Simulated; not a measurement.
# SbK, a composed functional: a self-consistent calculation at fixed positions

Program: an electronic-structure code (development build), plane waves with its own PAW datasets. The cell is a known structure type with other elements put in, at an estimated volume. It was generated, and needn't be a real material.

## Input

Lengths are in Å, energies in eV and positions fractional. Keys for the starting density, mixing and convergence are left out.

```yaml
crystal:
  lattice:
    - [0.0, 3.335801, 3.335801]
    - [3.335801, 0.0, 3.335801]
    - [3.335801, 3.335801, 0.0]
  atoms:
    - { symbol: Sb, position: [0.0, 0.0, 0.0] }
    - { symbol: K, position: [0.5, 0.5, 0.5] }
kpoints:
  mp_grid: { grid: [3, 3, 3], shift: [0, 0, 0] }
magnetization:
  spin_polarized: false
scf:
  occupations: { method: gaussian, width: 0.2371 }
hamiltonian:
  pseudopotentials: { kind: paw }
  xc: { exchange: pbesol, correlation: pbesol, exx: { coeff: 0.309 } }
basis:
  ecutwfc: 420
```

## Result

The hybrid ran on the mesh above. Its free energy and density were then corrected to a 5×5×5 mesh, by adding the change that a PBEsol run showed between the two meshes.

- Free energy: -7962.7143 eV per cell, -3981.3571 eV per atom (its zero depends on the PAW datasets)
- Valence electrons: 24
- k-points at the start of the run: 4
- Spin: not polarised

Electrons near each atom are the smooth valence density's integral over a sphere (radii in Å: Sb 1.40, K 1.40). The spheres may overlap, only waves up to 11 Å⁻¹ are summed, and the values aren't ionic charges.

| Atom | Electrons |
|---|---|
| Sb 1 | 12.94 |
| K 2 | 7.90 |

Long-wave Fourier components of the smooth valence density, as its integral over the cell times exp(-iG·r), in electrons:

| h k l | d, Å | Re | Im |
|---|---|---|---|
| 0 0 1 | 3.852 | 4.48 | 0.00 |
| 0 1 0 | 3.852 | 4.48 | 0.00 |
| 1 0 0 | 3.852 | 4.48 | 0.00 |
| 1 1 1 | 3.852 | 4.48 | 0.00 |
| 0 1 1 | 3.336 | 15.0 | 0.00 |
| 1 0 1 | 3.336 | 15.0 | 0.00 |
| 1 1 0 | 3.336 | 15.0 | 0.00 |
| 0 1 -1 | 2.359 | 10.9 | 0.00 |
| 1 0 -1 | 2.359 | 10.9 | 0.00 |
| 1 1 2 | 2.359 | 10.9 | 0.00 |
| 1 -1 0 | 2.359 | 10.9 | 0.00 |
| 1 2 1 | 2.359 | 10.9 | 0.00 |
| 2 1 1 | 2.359 | 10.9 | 0.00 |
| 0 1 2 | 2.012 | 2.91 | 0.00 |

This state isn't known to be the ground state.
